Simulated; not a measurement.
# AgAlS2, a composed functional: a self-consistent calculation at fixed positions

Program: an electronic-structure code (development build), plane waves with its own PAW datasets. The cell is a slab in vacuum. It was generated, and needn't be a real material.

## Input

Lengths are in Å, energies in eV and positions fractional. Keys for the starting density, mixing and convergence are left out.

```yaml
crystal:
  lattice:
    - [6.929438, 0.0, 0.0]
    - [0.01329, 3.502852, 0.0]
    - [0.0, 0.0, 19.00263953]
  atoms:
    - { symbol: Ag, position: [0.568218, 0.777223, 0.5469648] }
    - { symbol: Al, position: [0.004696, 0.272101, 0.48840564] }
    - { symbol: S, position: [0.184613, 0.750881, 0.55269372] }
    - { symbol: S, position: [0.838063, 0.728722, 0.44730628] }
kpoints:
  mp_grid: { grid: [3, 5, 1], shift: [0.5, 0.0, 0.0] }
magnetization:
  spin_polarized: false
scf:
  occupations: { method: fermi_dirac }
  lower_state_search: "off"
hamiltonian:
  pseudopotentials: { kind: paw }
  xc:
    exchange: { pbe: { weight: 1.0, kappa: 0.953, mu: 0.2263 } }
    correlation: { pbe: { weight: 1.0, beta: 0.0381 } }
efield:
  axis: 3
  dipole_correction: true
basis:
  ecutwfc: 420
```

## Result

- Free energy: -9972.1389 eV per cell, -2493.0347 eV per atom (its zero depends on the PAW datasets)
- Energy extrapolated to zero smearing: -9972.1380 eV per cell
- Valence electrons: 34
- k-points at the start of the run: 8
- Spin: not polarised

Electrons near each atom are the smooth valence density's integral over a sphere (radii in Å: Ag 1.40, Al 1.40, S 1.32). The spheres may overlap, only waves up to 11 Å⁻¹ are summed, and the values aren't ionic charges.

| Atom | Electrons |
|---|---|
| Ag 1 | 17.82 |
| Al 2 | 2.25 |
| S 3 | 5.25 |
| S 4 | 5.44 |

Long-wave Fourier components of the smooth valence density, as its integral over the cell times exp(-iG·r), in electrons:

| h k l | d, Å | Re | Im |
|---|---|---|---|
| 0 0 1 | 19.003 | -31.9 | 5.26 |
| 0 0 2 | 9.501 | 26.2 | -9.73 |
| 1 0 0 | 6.929 | -8.92 | 6.73 |
| 1 0 1 | 6.510 | 9.50 | -11.2 |
| 1 0 -1 | 6.510 | 7.55 | -1.56 |
| 0 0 3 | 6.334 | -18.2 | 12.8 |
| 1 0 2 | 5.599 | -8.93 | 14.3 |
| 1 0 -2 | 5.599 | -5.84 | -3.54 |
| 0 0 4 | 4.751 | 9.63 | -14.3 |
| 1 0 3 | 4.675 | 7.04 | -15.7 |
| 1 0 -3 | 4.675 | 4.10 | 7.86 |
| 1 0 4 | 3.918 | -4.09 | 15.3 |
| 1 0 -4 | 3.918 | -2.44 | -10.9 |
| 0 0 5 | 3.800 | -1.85 | 14.1 |

This state isn't known to be the ground state.
